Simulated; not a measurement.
# SrFeO2, a composed functional: a self-consistent calculation at fixed positions

Program: an electronic-structure code (development build), plane waves with its own PAW datasets. The cell is strained, with displaced atoms. It was generated, and needn't be a real material.

## Input

Lengths are in Å, energies in eV and positions fractional. Keys for the starting density, mixing and convergence are left out.

```yaml
crystal:
  lattice:
    - [4.105701, -0.017576, -0.014059]
    - [-0.017576, 4.105039, -0.011061]
    - [-0.01224, -0.00963, 3.589293]
  atoms:
    - { symbol: Sr, position: [0.503457, 0.485683, 0.495201] }
    - { symbol: Fe, position: [0.999922, 0.991733, 0.99941], spin: 4.0 }
    - { symbol: O, position: [0.505649, 0.005371, 0.998515] }
    - { symbol: O, position: [0.991945, 0.497611, 0.986673] }
kpoints:
  mp_grid: { grid: [5, 5, 5], shift: [0, 0, 0] }
magnetization:
  spin_polarized: true
scf:
  occupations: { method: fermi_dirac, width: 0.0567 }
hamiltonian:
  pseudopotentials: { kind: paw }
  xc:
    exchange: pbe
    correlation: pbe
    exx: { coeff: 0.351, omega: 0.241 }
basis:
  ecutwfc: 420
```

## Result

- Free energy: -9164.6801 eV per cell, -2291.1700 eV per atom (its zero depends on the PAW datasets)
- Energy extrapolated to zero smearing: -9164.6801 eV per cell
- Valence electrons: 38
- k-points at the start of the run: 63
- Spin: collinear
- Total spin moment of the cell: about 4.0 μB

Electrons near each atom are the smooth valence density's integral over a sphere (radii in Å: Sr 1.40, Fe 1.40, O 0.95). The spheres may overlap, only waves up to 11 Å⁻¹ are summed, and the values aren't ionic charges. The spin moments are the program's own, from other spheres that don't overlap.

| Atom | Electrons | Spin moment, μB |
|---|---|---|
| Sr 1 | 8.02 | -0.01 |
| Fe 2 | 15.40 | 3.52 |
| O 3 | 5.70 | 0.13 |
| O 4 | 5.70 | 0.13 |

Long-wave Fourier components of the smooth valence density, as its integral over the cell times exp(-iG·r), in electrons:

| h k l | d, Å | Re | Im |
|---|---|---|---|
| 1 0 0 | 4.106 | 6.61 | 0.61 |
| 0 1 0 | 4.105 | 6.62 | -0.15 |
| 0 0 1 | 3.589 | 16.8 | 0.35 |
| 1 -1 0 | 2.915 | 6.55 | -1.23 |
| 1 1 0 | 2.890 | 6.55 | 0.91 |
| 1 0 -1 | 2.711 | 14.7 | -0.20 |
| 0 1 -1 | 2.709 | 14.7 | 0.86 |
| 0 1 1 | 2.695 | 14.6 | 0.55 |
| 1 0 1 | 2.693 | 14.6 | 0.76 |
| 1 -1 -1 | 2.264 | -0.76 | 0.12 |
| 1 -1 1 | 2.262 | -0.75 | -0.66 |
| 1 1 -1 | 2.261 | -0.76 | 0.68 |
| 1 1 1 | 2.242 | -0.66 | -0.09 |
| 2 0 0 | 2.053 | 17.5 | -0.01 |

This state isn't known to be the ground state.
